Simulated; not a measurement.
# Pd3AuC, HSE06 with spin-orbit coupling: a self-consistent calculation at fixed positions

Program: an electronic-structure code (development build), plane waves with its own PAW datasets. The cell is a known structure type with other elements put in, at an estimated volume. It was generated, and needn't be a real material.

## Input

Lengths are in Å, energies in eV and positions fractional. Keys for the starting density, mixing and convergence are left out.

```yaml
crystal:
  lattice:
    - [3.964945, 0.0, 0.0]
    - [0.0, 3.964945, 0.0]
    - [0.0, 0.0, 3.964945]
  atoms:
    - { symbol: Pd, position: [0.0, 0.5, 0.5] }
    - { symbol: Pd, position: [0.5, 0.0, 0.5] }
    - { symbol: Pd, position: [0.5, 0.5, 0.0] }
    - { symbol: Au, position: [0.0, 0.0, 0.0] }
    - { symbol: C, position: [0.5, 0.5, 0.5] }
kpoints:
  mp_grid: { grid: [3, 3, 3], shift: [0, 0, 0] }
magnetization:
  noncollinear: true
  spin_orbit: true
scf:
  occupations: { method: fermi_dirac, width: 0.014 }
hamiltonian:
  pseudopotentials: { kind: paw_fr }
  xc: hse06
basis:
  ecutwfc: 420
```

## Result

The hybrid ran on the mesh above. Its free energy and density were then corrected to a 5×5×5 mesh, by adding the change that a PBE run showed between the two meshes.

- Free energy: -34338.1047 eV per cell, -6867.6209 eV per atom (its zero depends on the PAW datasets)
- Valence electrons: 77
- k-points at the start of the run: 4
- Spin: spinor wavefunctions, with every site's spin moment under 0.01 μB

Electrons near each atom are the smooth valence density's integral over a sphere (radii in Å: Pd 1.40, Au 1.40, C 1.06). The spheres may overlap, only waves up to 11 Å⁻¹ are summed, and the values aren't ionic charges.

| Atom | Electrons |
|---|---|
| Pd 1 | 17.87 |
| Pd 2 | 17.87 |
| Pd 3 | 17.87 |
| Au 4 | 18.02 |
| C 5 | 4.32 |

Long-wave Fourier components of the smooth valence density, as its integral over the cell times exp(-iG·r), in electrons:

| h k l | d, Å | Re | Im |
|---|---|---|---|
| 0 0 1 | 3.965 | -2.44 | 0.00 |
| 0 1 0 | 3.965 | -2.44 | 0.00 |
| 1 0 0 | 3.965 | -2.44 | 0.00 |
| 0 1 1 | 2.804 | 2.10 | 0.00 |
| 0 1 -1 | 2.804 | 2.10 | 0.00 |
| 1 0 1 | 2.804 | 2.10 | 0.00 |
| 1 0 -1 | 2.804 | 2.10 | 0.00 |
| 1 1 0 | 2.804 | 2.10 | 0.00 |
| 1 -1 0 | 2.804 | 2.10 | 0.00 |
| 1 1 1 | 2.289 | 33.8 | 0.00 |
| 1 1 -1 | 2.289 | 33.8 | 0.00 |
| 1 -1 1 | 2.289 | 33.8 | 0.00 |
| 1 -1 -1 | 2.289 | 33.8 | 0.00 |
| 0 0 2 | 1.982 | 30.0 | 0.00 |

This state isn't known to be the ground state.
